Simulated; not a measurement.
# Ge3Zn5, a composed functional: a self-consistent calculation at fixed positions

Program: an electronic-structure code (development build), plane waves with its own PAW datasets. The system is an isolated atom, molecule or cluster in a periodic box.

## Input

Lengths are in Å, energies in eV and positions fractional. Keys for the starting density, mixing and convergence are left out.

```yaml
crystal:
  lattice:
    - [12.721541, 0.0, 0.0]
    - [0.0, 12.721541, 0.0]
    - [0.0, 0.0, 12.721541]
  atoms:
    - { symbol: Ge, position: [0.317147272, 0.453078231, 0.5] }
    - { symbol: Zn, position: [0.370161818, 0.544902113, 0.356108689] }
    - { symbol: Zn, position: [0.370161818, 0.544902113, 0.643891311] }
    - { symbol: Zn, position: [0.5, 0.5, 0.5] }
    - { symbol: Ge, position: [0.63206181, 0.634894215, 0.5] }
    - { symbol: Ge, position: [0.58832142, 0.347022821, 0.5] }
    - { symbol: Zn, position: [0.526032718, 0.634894215, 0.356108689] }
    - { symbol: Zn, position: [0.526032718, 0.634894215, 0.643891311] }
kpoints:
  mp_grid: { grid: [1, 1, 1], shift: [0.0, 0.0, 0.0] }
magnetization:
  spin_polarized: false
scf:
  occupations: { method: fermi_dirac }
  lower_state_search: "off"
hamiltonian:
  pseudopotentials: { kind: paw }
  xc: { exchange: { rpbe: 0.67, b88: 0.33 }, correlation: pbe }
basis:
  ecutwfc: 420
```

## Result

- Free energy: -29525.8251 eV per cell, -3690.7281 eV per atom (its zero depends on the PAW datasets)
- Energy extrapolated to zero smearing: -29525.7173 eV per cell
- Valence electrons: 102
- k-points at the start of the run: 1
- Spin: not polarised

Electrons near each atom are the smooth valence density's integral over a sphere (radii in Å: Ge 1.40, Zn 1.40). The spheres may overlap, only waves up to 11 Å⁻¹ are summed, and the values aren't ionic charges.

| Atom | Electrons |
|---|---|
| Ge 1 | 12.98 |
| Zn 2 | 11.30 |
| Zn 3 | 11.30 |
| Zn 4 | 11.82 |
| Ge 5 | 12.97 |
| Ge 6 | 12.54 |
| Zn 7 | 11.30 |
| Zn 8 | 11.30 |

Long-wave Fourier components of the smooth valence density, as its integral over the cell times exp(-iG·r), in electrons:

| h k l | d, Å | Re | Im |
|---|---|---|---|
| 0 0 1 | 12.722 | -81.5 | 0.00 |
| 0 1 0 | 12.722 | -79.5 | 19.1 |
| 1 0 0 | 12.722 | -77.1 | -8.44 |
| 0 1 1 | 8.995 | 63.5 | -9.73 |
| 0 1 -1 | 8.995 | 63.5 | -9.73 |
| 1 0 1 | 8.995 | 60.6 | 3.31 |
| 1 0 -1 | 8.995 | 60.6 | 3.31 |
| 1 1 0 | 8.995 | 55.5 | -2.57 |
| 1 -1 0 | 8.995 | 62.3 | 31.7 |
| 1 1 1 | 7.345 | -42.3 | -0.40 |
| 1 1 -1 | 7.345 | -42.3 | -0.40 |
| 1 -1 1 | 7.345 | -50.5 | -18.1 |
| 1 -1 -1 | 7.345 | -50.5 | -18.1 |
| 0 0 2 | 6.361 | 38.8 | 0.00 |

This state isn't known to be the ground state.
